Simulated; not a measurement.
# Ce4P4Pd4, a composed functional: a self-consistent calculation at fixed positions

Program: an electronic-structure code (development build), plane waves with its own PAW datasets. The cell is a known structure type with other elements put in, at an estimated volume. It was generated, and needn't be a real material.

## Input

Lengths are in Å, energies in eV and positions fractional. Keys for the starting density, mixing and convergence are left out.

```yaml
crystal:
  lattice:
    - [4.334186, 0.0, 0.0]
    - [-2.167088, 3.753518, 0.0]
    - [0.0, 0.0, 15.625887]
  atoms:
    - { symbol: Ce, position: [0.0, 0.0, 0.0] }
    - { symbol: Ce, position: [0.0, 0.0, 0.5] }
    - { symbol: P, position: [0.33333, 0.66667, 0.11244] }
    - { symbol: P, position: [0.66667, 0.33333, 0.61244] }
    - { symbol: P, position: [0.33333, 0.66667, 0.38756] }
    - { symbol: P, position: [0.66667, 0.33333, 0.88756] }
    - { symbol: Pd, position: [0.66667, 0.33333, 0.15846] }
    - { symbol: Pd, position: [0.33333, 0.66667, 0.65846] }
    - { symbol: Pd, position: [0.66667, 0.33333, 0.34154] }
    - { symbol: Pd, position: [0.33333, 0.66667, 0.84154] }
    - { symbol: Ce, position: [0.0, 0.0, 0.25] }
    - { symbol: Ce, position: [0.0, 0.0, 0.75] }
kpoints:
  mp_grid: { grid: [5, 5, 2], shift: [0.0, 0.0, 0.5] }
magnetization:
  spin_polarized: false
scf:
  occupations: { method: fermi_dirac, width: 0.0364 }
  lower_state_search: "off"
hamiltonian:
  pseudopotentials: { kind: paw }
  xc: { exchange: { slater: 0.76, pbe: 0.24 }, correlation: lda }
basis:
  ecutwfc: 420
```

## Result

- Free energy: -56335.0489 eV per cell, -4694.5874 eV per atom (its zero depends on the PAW datasets)
- Energy extrapolated to zero smearing: -56334.9699 eV per cell
- Valence electrons: 140
- k-points at the start of the run: 5
- Spin: not polarised

Electrons near each atom are the smooth valence density's integral over a sphere (radii in Å: Ce 1.40, P 1.39, Pd 1.40). The spheres may overlap, only waves up to 11 Å⁻¹ are summed, and the values aren't ionic charges.

| Atom | Electrons |
|---|---|
| Ce 1 | 9.25 |
| Ce 2 | 9.25 |
| P 3 | 4.50 |
| P 4 | 4.50 |
| P 5 | 4.50 |
| P 6 | 4.50 |
| Pd 7 | 17.42 |
| Pd 8 | 17.42 |
| Pd 9 | 17.42 |
| Pd 10 | 17.42 |
| Ce 11 | 9.42 |
| Ce 12 | 9.42 |

Long-wave Fourier components of the smooth valence density, as its integral over the cell times exp(-iG·r), in electrons:

| h k l | d, Å | Re | Im |
|---|---|---|---|
| 0 0 2 | 7.813 | -24.8 | 0.00 |
| 0 0 4 | 3.906 | -20.8 | 0.00 |
| 0 1 0 | 3.753 | -7.40 | 0.00 |
| 1 0 0 | 3.753 | -7.40 | 0.00 |
| 1 -1 0 | 3.753 | -7.40 | 0.00 |
| 0 1 1 | 3.650 | -33.0 | 0.00 |
| 0 1 -1 | 3.650 | 33.0 | 0.00 |
| 1 0 1 | 3.650 | 33.0 | 0.00 |
| 1 0 -1 | 3.650 | -33.0 | 0.00 |
| 1 -1 1 | 3.650 | -33.0 | 0.00 |
| 1 -1 -1 | 3.650 | 33.0 | 0.00 |
| 0 1 2 | 3.383 | 9.57 | 0.00 |
| 0 1 -2 | 3.383 | 9.57 | 0.00 |
| 1 0 2 | 3.383 | 9.57 | 0.00 |

This state isn't known to be the ground state.
